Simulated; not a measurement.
# PLu, a composed functional: a self-consistent calculation at fixed positions

Program: an electronic-structure code (development build), plane waves with its own PAW datasets. The cell is a known structure type with other elements put in, then strained and with its atoms displaced. It was generated, and needn't be a real material.

## Input

Lengths are in Å, energies in eV and positions fractional. Keys for the starting density, mixing and convergence are left out.

```yaml
crystal:
  lattice:
    - [-0.017344, 2.788679, 2.806452]
    - [2.769851, -0.007739, 2.796847]
    - [2.786068, 2.79529, -0.023955]
  atoms:
    - { symbol: P, position: [0.444573, 0.562452, 0.523398] }
    - { symbol: Lu, position: [0.999455, 0.016452, 0.955502] }
kpoints:
  mp_grid: { grid: [6, 6, 6], shift: [0.0, 0.5, 0.0] }
magnetization:
  spin_polarized: false
scf:
  occupations: { method: fermi_dirac }
  lower_state_search: "off"
hamiltonian:
  pseudopotentials: { kind: paw }
  xc: { exchange: b88, correlation: vwn5 }
basis:
  ecutwfc: 420
```

## Result

- Free energy: -15628.0962 eV per cell, -7814.0481 eV per atom (its zero depends on the PAW datasets)
- Energy extrapolated to zero smearing: -15628.0951 eV per cell
- Valence electrons: 30
- k-points at the start of the run: 108
- Spin: not polarised

Electrons near each atom are the smooth valence density's integral over a sphere (radii in Å: P 1.39, Lu 1.40). The spheres may overlap, only waves up to 11 Å⁻¹ are summed, and the values aren't ionic charges.

| Atom | Electrons |
|---|---|
| P 1 | 4.80 |
| Lu 2 | 22.91 |

Long-wave Fourier components of the smooth valence density, as its integral over the cell times exp(-iG·r), in electrons:

| h k l | d, Å | Re | Im |
|---|---|---|---|
| 0 0 1 | 3.249 | 15.0 | 5.33 |
| 1 0 0 | 3.239 | 15.8 | -0.73 |
| 0 1 0 | 3.225 | 15.7 | -0.97 |
| 1 1 1 | 3.213 | 15.4 | 3.64 |
| 1 1 0 | 2.813 | 18.1 | -1.72 |
| 1 0 1 | 2.796 | 17.4 | 4.93 |
| 0 1 1 | 2.787 | 17.5 | 2.01 |
| 1 0 -1 | 1.992 | 12.3 | -3.25 |
| 0 1 -1 | 1.988 | 11.9 | -4.74 |
| 2 1 1 | 1.978 | 12.5 | 2.31 |
| 1 -1 0 | 1.974 | 12.5 | 1.51 |
| 1 1 2 | 1.973 | 11.3 | 5.38 |
| 1 2 1 | 1.968 | 12.5 | 0.78 |
| 1 1 -1 | 1.702 | 9.76 | -3.88 |

This state isn't known to be the ground state.
